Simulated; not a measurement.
# Re2Ti2, a composed functional: a self-consistent calculation at fixed positions

Program: an electronic-structure code (development build), plane waves with its own PAW datasets. The cell is strained, with displaced atoms. It was generated, and needn't be a real material.

## Input

Lengths are in Å, energies in eV and positions fractional. Keys for the starting density, mixing and convergence are left out.

```yaml
crystal:
  lattice:
    - [6.307007, -0.006845, -0.006248]
    - [-0.003423, 3.155983, 0.003978]
    - [-0.003124, 0.003978, 3.158609]
  atoms:
    - { symbol: Re, position: [0.998804, 0.967217, 0.984537] }
    - { symbol: Re, position: [0.507032, 0.03679, 0.023543] }
    - { symbol: Ti, position: [0.255972, 0.495751, 0.496426] }
    - { symbol: Ti, position: [0.750172, 0.446729, 0.488308] }
kpoints:
  mp_grid: { grid: [2, 4, 4], shift: [0, 0, 0] }
magnetization:
  spin_polarized: false
scf:
  occupations: { method: fermi_dirac }
hamiltonian:
  pseudopotentials: { kind: paw }
  xc:
    exchange: pbe
    correlation: pbe
    exx: { coeff: 0.199, omega: 0.335 }
basis:
  ecutwfc: 420
```

## Result

The hybrid ran on the mesh above. Its free energy and density were then corrected to a 3×6×6 mesh, by adding the change that a PBE run showed between the two meshes.

- Free energy: -26737.5549 eV per cell, -6684.3887 eV per atom (its zero depends on the PAW datasets)
- Valence electrons: 54
- k-points at the start of the run: 20
- Spin: not polarised

Electrons near each atom are the smooth valence density's integral over a sphere (radii in Å: Re 1.40, Ti 1.40). The spheres may overlap, only waves up to 11 Å⁻¹ are summed, and the values aren't ionic charges.

| Atom | Electrons |
|---|---|
| Re 1 | 13.65 |
| Re 2 | 13.74 |
| Ti 3 | 11.15 |
| Ti 4 | 11.28 |

Long-wave Fourier components of the smooth valence density, as its integral over the cell times exp(-iG·r), in electrons:

| h k l | d, Å | Re | Im |
|---|---|---|---|
| 1 0 0 | 6.307 | -0.37 | 0.69 |
| 0 0 1 | 3.159 | 2.08 | -1.18 |
| 0 1 0 | 3.156 | 2.21 | -2.95 |
| 2 0 0 | 3.154 | 2.20 | -0.06 |
| 1 0 -1 | 2.826 | -0.11 | -1.51 |
| 1 -1 0 | 2.825 | -1.89 | -2.61 |
| 1 0 1 | 2.822 | 0.69 | 2.29 |
| 1 1 0 | 2.820 | 2.47 | 4.12 |
| 0 1 1 | 2.235 | 20.7 | 2.03 |
| 2 0 -1 | 2.234 | 21.7 | -1.06 |
| 2 -1 0 | 2.233 | 21.3 | -2.60 |
| 0 1 -1 | 2.230 | 21.5 | 1.56 |
| 2 0 1 | 2.229 | 21.5 | -0.57 |
| 2 1 0 | 2.228 | 21.0 | 0.99 |

This state isn't known to be the ground state.
